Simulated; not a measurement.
# Cl8Zn4Sc8Ga8Mg4, r2SCAN: a self-consistent calculation at fixed positions

Program: an electronic-structure code (development build), plane waves with its own PAW datasets. The cell is a stack of two films. It was generated, and needn't be a real material.

## Input

Lengths are in Å, energies in eV and positions fractional. Keys for the starting density, mixing and convergence are left out.

```yaml
crystal:
  lattice:
    - [7.43728, 0.016867, 0.033813]
    - [-0.015448, -6.866148, -0.039091]
    - [0.067671, 0.085423, 14.981661]
  atoms:
    - { symbol: Cl, position: [0.321242, 0.659575, 0.334102] }
    - { symbol: Cl, position: [0.066874, 0.481755, 0.1186] }
    - { symbol: Cl, position: [0.788947, 0.961269, 0.15115] }
    - { symbol: Cl, position: [0.599514, 0.136621, 0.325201] }
    - { symbol: Zn, position: [0.821594, 0.618689, 0.077664] }
    - { symbol: Zn, position: [0.586109, 0.461379, 0.260224] }
    - { symbol: Zn, position: [0.309576, 0.882626, 0.278848] }
    - { symbol: Zn, position: [0.05032, 0.122728, 0.07105] }
    - { symbol: Cl, position: [0.78925, 0.659205, 0.329553] }
    - { symbol: Cl, position: [0.536075, 0.467397, 0.127798] }
    - { symbol: Cl, position: [0.303331, 0.930635, 0.13469] }
    - { symbol: Cl, position: [0.077746, 0.134258, 0.342721] }
    - { symbol: Sc, position: [0.199599, 0.053427, 0.664114] }
    - { symbol: Sc, position: [0.205491, 0.034776, 0.888675] }
    - { symbol: Sc, position: [0.662682, 0.17717, 0.630703] }
    - { symbol: Sc, position: [0.667828, 0.192838, 0.903656] }
    - { symbol: Sc, position: [0.846259, 0.688834, 0.636444] }
    - { symbol: Sc, position: [0.863279, 0.686162, 0.894007] }
    - { symbol: Sc, position: [0.351281, 0.503611, 0.633599] }
    - { symbol: Sc, position: [0.325955, 0.528686, 0.910344] }
    - { symbol: Ga, position: [0.418318, 0.23207, 0.4948] }
    - { symbol: Ga, position: [0.384812, 0.278984, 0.784223] }
    - { symbol: Ga, position: [0.848067, 0.018907, 0.521583] }
    - { symbol: Ga, position: [0.901404, 0.037211, 0.762967] }
    - { symbol: Ga, position: [0.649638, 0.54455, 0.489185] }
    - { symbol: Ga, position: [0.602246, 0.526361, 0.763133] }
    - { symbol: Ga, position: [0.138137, 0.763839, 0.523431] }
    - { symbol: Ga, position: [0.10227, 0.701907, 0.757887] }
    - { symbol: Mg, position: [0.467899, 0.869706, 0.495705] }
    - { symbol: Mg, position: [0.49256, 0.856515, 0.787956] }
    - { symbol: Mg, position: [0.039176, 0.396548, 0.487041] }
    - { symbol: Mg, position: [0.011284, 0.400863, 0.786581] }
kpoints:
  mp_grid: { grid: [3, 3, 2], shift: [0.5, 0.5, 0.5] }
magnetization:
  spin_polarized: false
scf:
  occupations: { method: gaussian, width: 0.1775 }
  lower_state_search: "off"
hamiltonian:
  pseudopotentials: { kind: paw }
  xc: r2scan
basis:
  ecutwfc: 500
```

## Result

- Free energy: -77133.9733 eV per cell, -2410.4367 eV per atom (its zero depends on the PAW datasets)
- Energy extrapolated to zero smearing: -77133.8389 eV per cell
- Valence electrons: 336
- k-points at the start of the run: 9
- Spin: not polarised

Electrons near each atom are the smooth valence density's integral over a sphere (radii in Å: Cl 1.28, Zn 1.40, Sc 1.40, Ga 1.40, Mg 1.40). The spheres may overlap, only waves up to 11 Å⁻¹ are summed, and the values aren't ionic charges.

| Atom | Electrons |
|---|---|
| Cl 1 | 6.73 |
| Cl 2 | 6.27 |
| Cl 3 | 6.18 |
| Cl 4 | 6.18 |
| Zn 5 | 11.27 |
| Zn 6 | 11.46 |
| Zn 7 | 12.11 |
| Zn 8 | 10.96 |
| Cl 9 | 6.20 |
| Cl 10 | 6.37 |
| Cl 11 | 6.27 |
| Cl 12 | 6.16 |
| Sc 13 | 9.45 |
| Sc 14 | 9.40 |
| Sc 15 | 9.52 |
| Sc 16 | 9.26 |
| Sc 17 | 9.47 |
| Sc 18 | 9.39 |
| Sc 19 | 9.46 |
| Sc 20 | 9.37 |
| Ga 21 | 11.94 |
| Ga 22 | 12.45 |
| Ga 23 | 11.95 |
| Ga 24 | 12.18 |
| Ga 25 | 11.87 |
| Ga 26 | 12.29 |
| Ga 27 | 12.03 |
| Ga 28 | 12.33 |
| Mg 29 | 9.04 |
| Mg 30 | 9.03 |
| Mg 31 | 8.77 |
| Mg 32 | 9.26 |

Long-wave Fourier components of the smooth valence density, as its integral over the cell times exp(-iG·r), in electrons:

| h k l | d, Å | Re | Im |
|---|---|---|---|
| 0 0 1 | 14.980 | -30.0 | 51.6 |
| 0 0 2 | 7.490 | -17.7 | -0.35 |
| 1 0 0 | 7.437 | -4.25 | -2.40 |
| 0 1 0 | 6.866 | -7.83 | 8.31 |
| 1 0 1 | 6.685 | 22.3 | 12.5 |
| 1 0 -1 | 6.638 | 12.5 | -8.99 |
| 0 1 -1 | 6.269 | -12.1 | -2.11 |
| 0 1 1 | 6.215 | 1.27 | -6.08 |
| 1 0 2 | 5.301 | 25.3 | -9.04 |
| 1 0 -2 | 5.254 | 5.11 | 26.2 |
| 0 1 -2 | 5.090 | -0.35 | -2.24 |
| 1 -1 0 | 5.056 | 21.9 | -32.7 |
| 1 1 0 | 5.034 | 20.2 | -2.35 |
| 0 1 2 | 5.033 | 7.55 | -7.06 |

This state isn't known to be the ground state.
